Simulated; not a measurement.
# KBe15O16, PBE: a self-consistent calculation at fixed positions

Program: an electronic-structure code (development build), plane waves with its own PAW datasets. The cell is a crystal's, with a point defect. It was generated, and needn't be a real material.

## Input

Lengths are in Å, energies in eV and positions fractional. Keys for the starting density, mixing and convergence are left out.

```yaml
crystal:
  lattice:
    - [5.45347921, 0.0, 0.0]
    - [-2.72673961, 4.72285154, 0.0]
    - [0.0, 0.0, 8.80736893]
  atoms:
    - { symbol: K, position: [0.166666667, 0.833333333, 0.0] }
    - { symbol: Be, position: [0.166666667, 0.833333333, 0.5] }
    - { symbol: Be, position: [0.166666667, 0.333333333, 0.0] }
    - { symbol: Be, position: [0.166666667, 0.333333333, 0.5] }
    - { symbol: Be, position: [0.666666667, 0.833333333, 0.0] }
    - { symbol: Be, position: [0.666666667, 0.833333333, 0.5] }
    - { symbol: Be, position: [0.666666667, 0.333333333, 0.0] }
    - { symbol: Be, position: [0.666666667, 0.333333333, 0.5] }
    - { symbol: Be, position: [0.333333333, 0.666666667, 0.25] }
    - { symbol: Be, position: [0.333333333, 0.666666667, 0.75] }
    - { symbol: Be, position: [0.333333333, 0.166666667, 0.25] }
    - { symbol: Be, position: [0.333333333, 0.166666667, 0.75] }
    - { symbol: Be, position: [0.833333333, 0.666666667, 0.25] }
    - { symbol: Be, position: [0.833333333, 0.666666667, 0.75] }
    - { symbol: Be, position: [0.833333333, 0.166666667, 0.25] }
    - { symbol: Be, position: [0.833333333, 0.166666667, 0.75] }
    - { symbol: O, position: [0.166666667, 0.833333333, 0.1895], spin: 0.25 }
    - { symbol: O, position: [0.166666667, 0.833333333, 0.6895] }
    - { symbol: O, position: [0.166666667, 0.333333333, 0.1895] }
    - { symbol: O, position: [0.166666667, 0.333333333, 0.6895] }
    - { symbol: O, position: [0.666666667, 0.833333333, 0.1895] }
    - { symbol: O, position: [0.666666667, 0.833333333, 0.6895] }
    - { symbol: O, position: [0.666666667, 0.333333333, 0.1895] }
    - { symbol: O, position: [0.666666667, 0.333333333, 0.6895] }
    - { symbol: O, position: [0.333333333, 0.666666667, 0.4395] }
    - { symbol: O, position: [0.333333333, 0.666666667, 0.9395], spin: 0.25 }
    - { symbol: O, position: [0.333333333, 0.166666667, 0.4395] }
    - { symbol: O, position: [0.333333333, 0.166666667, 0.9395], spin: 0.25 }
    - { symbol: O, position: [0.833333333, 0.666666667, 0.4395] }
    - { symbol: O, position: [0.833333333, 0.666666667, 0.9395], spin: 0.25 }
    - { symbol: O, position: [0.833333333, 0.166666667, 0.4395] }
    - { symbol: O, position: [0.833333333, 0.166666667, 0.9395] }
kpoints:
  mp_grid: { grid: [4, 4, 2], shift: [0.0, 0.0, 0.5] }
magnetization:
  spin_polarized: true
scf:
  occupations: { method: fermi_dirac, width: 0.0207 }
hamiltonian:
  pseudopotentials: { kind: paw }
  xc: pbe
basis:
  ecutwfc: 420
```

## Result

- Free energy: -12033.1764 eV per cell, -376.0368 eV per atom (its zero depends on the PAW datasets)
- Energy extrapolated to zero smearing: -12033.1716 eV per cell
- Valence electrons: 135
- k-points at the start of the run: 5
- Spin: collinear
- Total spin moment of the cell: about 1.0 μB

Electrons near each atom are the smooth valence density's integral over a sphere (radii in Å: K 1.40, Be 1.31, O 0.95). The spheres may overlap, only waves up to 11 Å⁻¹ are summed, and the values aren't ionic charges. The spin moments are the program's own, from other spheres that don't overlap.

| Atom | Electrons | Spin moment, μB |
|---|---|---|
| K 1 | 12.38 | 0.22 |
| Be 2 | 4.21 | 0.00 |
| Be 3 | 4.23 | 0.00 |
| Be 4 | 4.22 | 0.00 |
| Be 5 | 4.23 | 0.00 |
| Be 6 | 4.22 | 0.00 |
| Be 7 | 4.23 | 0.00 |
| Be 8 | 4.22 | 0.00 |
| Be 9 | 4.23 | 0.00 |
| Be 10 | 4.22 | 0.00 |
| Be 11 | 4.23 | 0.00 |
| Be 12 | 4.22 | 0.00 |
| Be 13 | 4.23 | 0.00 |
| Be 14 | 4.22 | 0.00 |
| Be 15 | 4.22 | 0.00 |
| Be 16 | 4.22 | 0.00 |
| O 17 | 6.06 | 0.06 |
| O 18 | 5.92 | 0.00 |
| O 19 | 5.92 | 0.00 |
| O 20 | 5.92 | 0.00 |
| O 21 | 5.92 | 0.00 |
| O 22 | 5.92 | 0.00 |
| O 23 | 5.92 | 0.00 |
| O 24 | 5.92 | 0.00 |
| O 25 | 5.92 | 0.00 |
| O 26 | 6.03 | 0.16 |
| O 27 | 5.92 | 0.00 |
| O 28 | 6.03 | 0.16 |
| O 29 | 5.92 | 0.00 |
| O 30 | 6.03 | 0.16 |
| O 31 | 5.92 | 0.00 |
| O 32 | 5.92 | 0.00 |

Long-wave Fourier components of the smooth valence density, as its integral over the cell times exp(-iG·r), in electrons:

| h k l | d, Å | Re | Im |
|---|---|---|---|
| 0 0 1 | 8.807 | 6.61 | -0.01 |
| 0 1 0 | 4.723 | 2.90 | 5.11 |
| 1 0 0 | 4.723 | 2.90 | -5.11 |
| 1 -1 0 | 4.723 | -2.90 | -5.11 |
| 0 0 2 | 4.404 | 5.69 | 0.04 |
| 0 1 1 | 4.162 | 2.80 | 4.80 |
| 0 1 -1 | 4.162 | 2.73 | 4.89 |
| 1 -1 1 | 4.162 | -2.80 | -4.80 |
| 1 -1 -1 | 4.162 | -2.73 | -4.89 |
| 1 0 1 | 4.162 | 2.73 | -4.89 |
| 1 0 -1 | 4.162 | 2.80 | -4.80 |
| 0 1 2 | 3.221 | 2.39 | 4.16 |
| 0 1 -2 | 3.221 | 2.43 | 4.23 |
| 1 0 2 | 3.221 | 2.43 | -4.23 |

This state isn't known to be the ground state.
